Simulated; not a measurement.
# Cl8Tl2PdBi2, PBE: a self-consistent calculation at fixed positions

Program: an electronic-structure code (development build), plane waves with its own PAW datasets. The cell is a known structure type with other elements put in, then strained and with its atoms displaced. It was generated, and needn't be a real material.

## Input

Lengths are in Å, energies in eV and positions fractional. Keys for the starting density, mixing and convergence are left out.

```yaml
crystal:
  lattice:
    - [5.749125, 3.626814, -0.114269]
    - [5.632348, -3.429675, -0.08539]
    - [3.394831, 0.095502, -9.441402]
  atoms:
    - { symbol: Cl, position: [0.908423, 0.935799, 0.690479] }
    - { symbol: Cl, position: [0.084746, 0.086535, 0.290971] }
    - { symbol: Tl, position: [0.379293, 0.395046, 0.825648] }
    - { symbol: Tl, position: [0.621697, 0.612986, 0.157737] }
    - { symbol: Pd, position: [0.97798, 0.987696, 0.014354] }
    - { symbol: Cl, position: [0.346828, 0.325334, 0.491924] }
    - { symbol: Cl, position: [0.646611, 0.674842, 0.500829] }
    - { symbol: Bi, position: [0.109886, 0.156076, 0.610556] }
    - { symbol: Bi, position: [0.882456, 0.864773, 0.413443] }
    - { symbol: Cl, position: [0.903926, 0.38332, 0.877492] }
    - { symbol: Cl, position: [0.656255, 0.095023, 0.134061] }
    - { symbol: Cl, position: [0.101527, 0.609183, 0.124927] }
    - { symbol: Cl, position: [0.380636, 0.895834, 0.866825] }
kpoints:
  mp_grid: { grid: [3, 3, 2], shift: [0.5, 0.0, 0.0] }
magnetization:
  spin_polarized: false
scf:
  occupations: { method: fermi_dirac }
  lower_state_search: "off"
hamiltonian:
  pseudopotentials: { kind: paw }
  xc: pbe
basis:
  ecutwfc: 420
```

## Result

- Free energy: -63293.9656 eV per cell, -4868.7666 eV per atom (its zero depends on the PAW datasets)
- Energy extrapolated to zero smearing: -63293.8314 eV per cell
- Valence electrons: 130
- k-points at the start of the run: 10
- Spin: not polarised

Electrons near each atom are the smooth valence density's integral over a sphere (radii in Å: Cl 1.28, Tl 1.40, Pd 1.40, Bi 1.40). The spheres may overlap, only waves up to 11 Å⁻¹ are summed, and the values aren't ionic charges.

| Atom | Electrons |
|---|---|
| Cl 1 | 6.36 |
| Cl 2 | 6.33 |
| Tl 3 | 11.09 |
| Tl 4 | 11.09 |
| Pd 5 | 17.54 |
| Cl 6 | 6.37 |
| Cl 7 | 6.33 |
| Bi 8 | 13.01 |
| Bi 9 | 12.92 |
| Cl 10 | 6.17 |
| Cl 11 | 6.43 |
| Cl 12 | 6.23 |
| Cl 13 | 6.16 |

Long-wave Fourier components of the smooth valence density, as its integral over the cell times exp(-iG·r), in electrons:

| h k l | d, Å | Re | Im |
|---|---|---|---|
| 0 0 1 | 9.380 | 7.70 | 0.13 |
| 1 0 0 | 5.959 | 23.8 | 3.47 |
| 0 1 0 | 5.801 | 19.7 | 0.05 |
| 1 0 1 | 5.573 | 16.1 | 0.53 |
| 1 1 1 | 5.548 | 21.9 | -0.82 |
| 0 1 1 | 5.408 | 14.9 | 0.26 |
| 1 1 0 | 5.320 | 13.3 | 2.87 |
| 0 0 2 | 4.690 | 13.3 | -5.20 |
| 1 0 -1 | 4.620 | -16.8 | 3.18 |
| 0 1 -1 | 4.566 | -17.6 | 3.28 |
| 1 1 2 | 4.369 | -7.00 | 1.88 |
| 1 0 2 | 4.118 | 17.1 | 0.50 |
| 1 1 -1 | 4.052 | 13.3 | 2.38 |
| 0 1 2 | 4.035 | 10.9 | 1.80 |

This state isn't known to be the ground state.
